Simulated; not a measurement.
# H4Th2, HSE06: a self-consistent calculation at fixed positions

Program: an electronic-structure code (development build), plane waves with its own PAW datasets. The cell is a known structure type with other elements put in, at an estimated volume. It was generated, and needn't be a real material.

## Input

Lengths are in Å, energies in eV and positions fractional. Keys for the starting density, mixing and convergence are left out.

```yaml
crystal:
  lattice:
    - [0.0, 3.661092, 3.661092]
    - [3.661092, 0.0, 3.661092]
    - [3.661092, 3.661092, 0.0]
  atoms:
    - { symbol: H, position: [0.625, 0.625, 0.625] }
    - { symbol: H, position: [0.125, 0.625, 0.625] }
    - { symbol: H, position: [0.625, 0.625, 0.125] }
    - { symbol: H, position: [0.625, 0.125, 0.625] }
    - { symbol: Th, position: [0.0, 0.0, 0.0] }
    - { symbol: Th, position: [0.25, 0.25, 0.25] }
kpoints:
  mp_grid: { grid: [3, 3, 3], shift: [0, 0, 0] }
magnetization:
  spin_polarized: false
scf:
  occupations: { method: gaussian, width: 0.0482 }
hamiltonian:
  pseudopotentials: { kind: paw }
  xc: hse06
basis:
  ecutwfc: 420
```

## Result

The hybrid ran on the mesh above. Its free energy and density were then corrected to a 4×4×4 mesh, by adding the change that a PBE run showed between the two meshes.

- Free energy: -26529.5623 eV per cell, -4421.5937 eV per atom (its zero depends on the PAW datasets)
- Valence electrons: 28
- k-points at the start of the run: 4
- Spin: not polarised

Electrons near each atom are the smooth valence density's integral over a sphere (radii in Å: H 0.66, Th 1.40). The spheres may overlap, only waves up to 11 Å⁻¹ are summed, and the values aren't ionic charges.

| Atom | Electrons |
|---|---|
| H 1 | 0.51 |
| H 2 | 0.51 |
| H 3 | 0.51 |
| H 4 | 0.51 |
| Th 5 | 8.59 |
| Th 6 | 8.59 |

Long-wave Fourier components of the smooth valence density, as its integral over the cell times exp(-iG·r), in electrons:

| h k l | d, Å | Re | Im |
|---|---|---|---|
| 0 0 1 | 4.228 | 5.19 | -5.19 |
| 0 1 0 | 4.228 | 5.19 | -5.19 |
| 1 0 0 | 4.228 | 5.19 | -5.19 |
| 1 1 1 | 4.228 | 5.19 | 5.19 |
| 0 1 -1 | 2.589 | 5.33 | 0.00 |
| 1 0 -1 | 2.589 | 5.33 | 0.00 |
| 1 1 2 | 2.589 | 5.33 | 0.00 |
| 1 2 1 | 2.589 | 5.33 | 0.00 |
| 1 -1 0 | 2.589 | 5.33 | 0.00 |
| 2 1 1 | 2.589 | 5.33 | 0.00 |
| 0 1 2 | 2.208 | 2.17 | 2.17 |
| 0 2 1 | 2.208 | 2.17 | 2.17 |
| 1 0 2 | 2.208 | 2.17 | 2.17 |
| 1 1 -1 | 2.208 | 2.17 | -2.17 |

This state isn't known to be the ground state.
